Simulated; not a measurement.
# Br2Ti, HSE06 with spin-orbit coupling: a self-consistent calculation at fixed positions

Program: an electronic-structure code (development build), plane waves with its own PAW datasets. The cell matches entry 1535971 of the Crystallography Open Database, at 1.030 times its volume per atom.

## Input

Lengths are in Å, energies in eV and positions fractional. Keys for the starting density, mixing and convergence are left out.

```yaml
crystal:
  lattice:
    - [3.665193, 0.0, 0.0]
    - [-1.832597, 3.174154, 0.0]
    - [0.0, 0.0, 6.556747]
  atoms:
    - { symbol: Br, position: [0.3333, 0.6667, 0.25] }
    - { symbol: Br, position: [0.6667, 0.3333, 0.75] }
    - { symbol: Ti, position: [0.0, 0.0, 0.0], spin: 1, spin_axis: [0.0, 0.0, 1.0] }
kpoints:
  mp_grid: { grid: [6, 6, 3], shift: [0, 0, 0] }
magnetization:
  noncollinear: true
  spin_orbit: true
scf:
  occupations: { method: methfessel_paxton, width: 0.0109 }
hamiltonian:
  pseudopotentials: { kind: paw_fr }
  xc: hse06
basis:
  ecutwfc: 420
```

## Result

- Free energy: -8071.6591 eV per cell, -2690.5530 eV per atom (its zero depends on the PAW datasets)
- Energy extrapolated to zero smearing: -8071.6591 eV per cell
- Valence electrons: 26
- k-points at the start of the run: 34
- Spin: spinor wavefunctions
- Total spin moment of the cell: about (0.0, 0.0, 2.0) μB

Electrons near each atom are the smooth valence density's integral over a sphere (radii in Å: Br 1.40, Ti 1.40). The spheres may overlap, only waves up to 11 Å⁻¹ are summed, and the values aren't ionic charges. The spin moments are the program's own, under a smooth weight round each atom that overlaps its neighbours', so an atom can show some of a neighbour's spin and they needn't add up to the total.

| Atom | Electrons | Spin moment (x, y, z), μB |
|---|---|---|
| Br 1 | 6.18 | 0.00, 0.00, 0.03 |
| Br 2 | 6.18 | 0.00, 0.00, 0.03 |
| Ti 3 | 10.75 | 0.00, 0.00, 1.48 |

Long-wave Fourier components of the smooth valence density, as its integral over the cell times exp(-iG·r), in electrons:

| h k l | d, Å | Re | Im |
|---|---|---|---|
| 0 0 1 | 6.557 | 10.5 | 0.00 |
| 0 0 2 | 3.278 | 1.17 | 0.00 |
| 0 1 0 | 3.174 | 4.43 | 0.00 |
| 1 0 0 | 3.174 | 4.43 | 0.00 |
| 1 -1 0 | 3.174 | 4.43 | 0.00 |
| 0 1 1 | 2.857 | 11.5 | 0.00 |
| 0 1 -1 | 2.857 | 2.52 | 0.00 |
| 1 0 1 | 2.857 | 2.52 | 0.00 |
| 1 0 -1 | 2.857 | 11.5 | 0.00 |
| 1 -1 1 | 2.857 | 11.5 | 0.00 |
| 1 -1 -1 | 2.857 | 2.52 | 0.00 |
| 0 1 2 | 2.280 | 7.22 | 0.00 |
| 0 1 -2 | 2.280 | 7.13 | 0.00 |
| 1 0 2 | 2.280 | 7.13 | 0.00 |

This state isn't known to be the ground state.
